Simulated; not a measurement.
# As4Rh4La4, PBE: a self-consistent calculation at fixed positions

Program: an electronic-structure code (development build), plane waves with its own PAW datasets. The cell is disordered. It was generated, and needn't be a real material.

## Input

Lengths are in Å, energies in eV and positions fractional. Keys for the starting density, mixing and convergence are left out.

```yaml
crystal:
  lattice:
    - [7.757464, -1.32367, -0.149087]
    - [-0.400323, 6.817273, -0.114691]
    - [-0.424095, 1.197006, 5.314286]
  atoms:
    - { symbol: As, position: [0.785645, 0.837933, 0.543592] }
    - { symbol: As, position: [0.471945, 0.285283, 0.449624] }
    - { symbol: As, position: [0.498013, 0.845982, 0.623139] }
    - { symbol: As, position: [0.887541, 0.886766, 0.954223] }
    - { symbol: Rh, position: [0.234173, 0.58734, 0.789742] }
    - { symbol: Rh, position: [0.690845, 0.140704, 0.798013] }
    - { symbol: Rh, position: [0.645347, 0.101534, 0.272701] }
    - { symbol: Rh, position: [0.238574, 0.778612, 0.31239] }
    - { symbol: La, position: [0.32945, 0.158997, 0.913024] }
    - { symbol: La, position: [0.898709, 0.494421, 0.46487] }
    - { symbol: La, position: [0.554418, 0.677739, 0.143408] }
    - { symbol: La, position: [0.081755, 0.131732, 0.362341] }
kpoints:
  mp_grid: { grid: [3, 3, 4], shift: [0.0, 0.0, 0.5] }
magnetization:
  spin_polarized: false
scf:
  occupations: { method: fermi_dirac }
  lower_state_search: "off"
hamiltonian:
  pseudopotentials: { kind: paw }
  xc: pbe
basis:
  ecutwfc: 420
```

## Result

- Free energy: -70040.1732 eV per cell, -5836.6811 eV per atom (its zero depends on the PAW datasets)
- Energy extrapolated to zero smearing: -70040.0295 eV per cell
- Valence electrons: 172
- k-points at the start of the run: 18
- Spin: not polarised

Electrons near each atom are the smooth valence density's integral over a sphere (radii in Å: As 1.40, Rh 1.40, La 1.40). The spheres may overlap, only waves up to 11 Å⁻¹ are summed, and the values aren't ionic charges.

| Atom | Electrons |
|---|---|
| As 1 | 14.56 |
| As 2 | 14.36 |
| As 3 | 14.46 |
| As 4 | 14.19 |
| Rh 5 | 16.11 |
| Rh 6 | 16.36 |
| Rh 7 | 16.47 |
| Rh 8 | 16.20 |
| La 9 | 8.35 |
| La 10 | 8.32 |
| La 11 | 8.42 |
| La 12 | 8.33 |

Long-wave Fourier components of the smooth valence density, as its integral over the cell times exp(-iG·r), in electrons:

| h k l | d, Å | Re | Im |
|---|---|---|---|
| 1 0 0 | 7.638 | -24.4 | 11.7 |
| 0 1 0 | 6.541 | 31.9 | 14.3 |
| 1 -1 0 | 5.561 | -18.0 | 16.0 |
| 0 0 1 | 5.324 | -22.4 | 2.77 |
| 1 0 -1 | 4.563 | 14.4 | -3.25 |
| 0 1 1 | 4.559 | -1.90 | -5.25 |
| 1 1 0 | 4.532 | 3.27 | 41.9 |
| 1 -1 -1 | 4.357 | 27.0 | 5.40 |
| 1 0 1 | 4.196 | 7.26 | -2.36 |
| 2 0 0 | 3.819 | -18.0 | -2.71 |
| 0 1 -1 | 3.802 | 6.42 | 2.55 |
| 2 -1 0 | 3.637 | 11.6 | 6.86 |
| 1 1 1 | 3.585 | -2.95 | -2.97 |
| 1 -1 1 | 3.481 | -10.2 | 4.36 |

This state isn't known to be the ground state.
